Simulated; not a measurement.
# SiCaBr4Li2, r2SCAN: a self-consistent calculation at fixed positions

Program: an electronic-structure code (development build), plane waves with its own PAW datasets. The cell is a known structure type with other elements put in, at an estimated volume. It was generated, and needn't be a real material.

## Input

Lengths are in Å, energies in eV and positions fractional. Keys for the starting density, mixing and convergence are left out.

```yaml
crystal:
  lattice:
    - [-3.181966, 3.181966, 4.089208]
    - [3.181966, -3.181966, 4.089208]
    - [3.181966, 3.181966, -4.089208]
  atoms:
    - { symbol: Si, position: [0.0, 0.0, 0.0] }
    - { symbol: Ca, position: [0.5, 0.5, 0.0] }
    - { symbol: Br, position: [0.331, 0.331, 0.378] }
    - { symbol: Br, position: [0.669, 0.047, 0.0] }
    - { symbol: Br, position: [0.953, 0.953, 0.622] }
    - { symbol: Br, position: [0.047, 0.669, 0.0] }
    - { symbol: Li, position: [0.75, 0.25, 0.5] }
    - { symbol: Li, position: [0.25, 0.75, 0.5] }
kpoints:
  mp_grid: { grid: [4, 4, 4], shift: [0.5, 0.5, 0.5] }
magnetization:
  spin_polarized: false
scf:
  occupations: { method: fermi_dirac }
  lower_state_search: "off"
hamiltonian:
  pseudopotentials: { kind: paw }
  xc: r2scan
basis:
  ecutwfc: 500
```

## Result

- Free energy: -14040.4575 eV per cell, -1755.0572 eV per atom (its zero depends on the PAW datasets)
- Energy extrapolated to zero smearing: -14040.3717 eV per cell
- Valence electrons: 48
- k-points at the start of the run: 11
- Spin: not polarised

Electrons near each atom are the smooth valence density's integral over a sphere (radii in Å: Si 1.40, Ca 1.40, Br 1.40, Li 1.40). The spheres may overlap, only waves up to 11 Å⁻¹ are summed, and the values aren't ionic charges.

| Atom | Electrons |
|---|---|
| Si 1 | 4.98 |
| Ca 2 | 8.48 |
| Br 3 | 6.43 |
| Br 4 | 6.43 |
| Br 5 | 6.43 |
| Br 6 | 6.43 |
| Li 7 | 2.87 |
| Li 8 | 2.87 |

Long-wave Fourier components of the smooth valence density, as its integral over the cell times exp(-iG·r), in electrons:

| h k l | d, Å | Re | Im |
|---|---|---|---|
| 0 1 0 | 5.022 | -0.48 | 0.00 |
| 0 1 -1 | 5.022 | -0.48 | 0.00 |
| 1 0 0 | 5.022 | -0.48 | 0.00 |
| 1 0 -1 | 5.022 | -0.48 | 0.00 |
| 0 0 1 | 4.500 | 7.61 | 0.00 |
| 1 -1 0 | 4.500 | 7.61 | 0.00 |
| 1 1 -1 | 4.089 | 1.03 | 0.00 |
| 1 -1 1 | 3.182 | 1.83 | 0.00 |
| 1 -1 -1 | 3.182 | 1.83 | 0.00 |
| 0 2 -1 | 3.026 | 10.0 | -9.64 |
| 1 1 0 | 3.026 | 10.0 | 9.64 |
| 1 1 -2 | 3.026 | 10.0 | 9.64 |
| 2 0 -1 | 3.026 | 10.0 | -9.64 |
| 0 1 1 | 2.688 | -5.85 | 4.51 |

This state isn't known to be the ground state.
